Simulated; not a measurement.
# DyTaBa2O6, a composed functional: a self-consistent calculation at fixed positions

Program: an electronic-structure code (development build), plane waves with its own PAW datasets. The cell is a known structure type with other elements put in, at an estimated volume. It was generated, and needn't be a real material.

## Input

Lengths are in Å, energies in eV and positions fractional. Keys for the starting density, mixing and convergence are left out.

```yaml
crystal:
  lattice:
    - [0.0, 4.16927174, 4.16927174]
    - [4.16927174, 0.0, 4.16927174]
    - [4.16927174, 4.16927174, 0.0]
  atoms:
    - { symbol: Dy, position: [0.0, 0.0, 0.0] }
    - { symbol: Ta, position: [0.5, 0.5, 0.5] }
    - { symbol: Ba, position: [0.25, 0.25, 0.25] }
    - { symbol: Ba, position: [0.75, 0.75, 0.75] }
    - { symbol: O, position: [0.74, 0.26, 0.26] }
    - { symbol: O, position: [0.26, 0.74, 0.26] }
    - { symbol: O, position: [0.26, 0.74, 0.74] }
    - { symbol: O, position: [0.74, 0.26, 0.74] }
    - { symbol: O, position: [0.26, 0.26, 0.74] }
    - { symbol: O, position: [0.74, 0.74, 0.26] }
kpoints:
  mp_grid: { grid: [4, 4, 4], shift: [0.0, 0.0, 0.0] }
magnetization:
  spin_polarized: false
scf:
  occupations: { method: fermi_dirac }
  lower_state_search: standard
hamiltonian:
  pseudopotentials: { kind: paw }
  xc: { exchange: r2scan, correlation: pbesol }
basis:
  ecutwfc: 500
```

## Result

- Free energy: -35969.0200 eV per cell, -3596.9020 eV per atom (its zero depends on the PAW datasets)
- Energy extrapolated to zero smearing: -35968.8926 eV per cell
- Valence electrons: 89
- k-points at the start of the run: 36 (the crystal's symmetry wasn't imposed)
- Spin: not polarised

Electrons near each atom are the smooth valence density's integral over a sphere (radii in Å: Dy 1.40, Ta 1.40, Ba 1.40, O 0.95). The spheres may overlap, only waves up to 11 Å⁻¹ are summed, and the values aren't ionic charges.

| Atom | Electrons |
|---|---|
| Dy 1 | 18.27 |
| Ta 2 | 11.80 |
| Ba 3 | 7.36 |
| Ba 4 | 7.36 |
| O 5 | 5.80 |
| O 6 | 5.80 |
| O 7 | 5.80 |
| O 8 | 5.80 |
| O 9 | 5.80 |
| O 10 | 5.80 |

Long-wave Fourier components of the smooth valence density, as its integral over the cell times exp(-iG·r), in electrons:

| h k l | d, Å | Re | Im |
|---|---|---|---|
| 0 0 1 | 4.814 | 4.65 | 0.00 |
| 0 1 0 | 4.814 | 4.65 | 0.00 |
| 1 0 0 | 4.814 | 4.65 | 0.00 |
| 1 1 1 | 4.814 | 4.65 | 0.00 |
| 0 1 1 | 4.169 | 23.6 | 0.00 |
| 1 0 1 | 4.169 | 23.6 | 0.00 |
| 1 1 0 | 4.169 | 23.6 | 0.00 |
| 0 1 -1 | 2.948 | 16.4 | 0.00 |
| 1 0 -1 | 2.948 | 16.4 | 0.00 |
| 1 1 2 | 2.948 | 16.4 | 0.00 |
| 1 2 1 | 2.948 | 16.4 | 0.00 |
| 1 -1 0 | 2.948 | 16.4 | 0.00 |
| 2 1 1 | 2.948 | 16.4 | 0.00 |
| 0 1 2 | 2.514 | 6.34 | 0.00 |

This state isn't known to be the ground state.
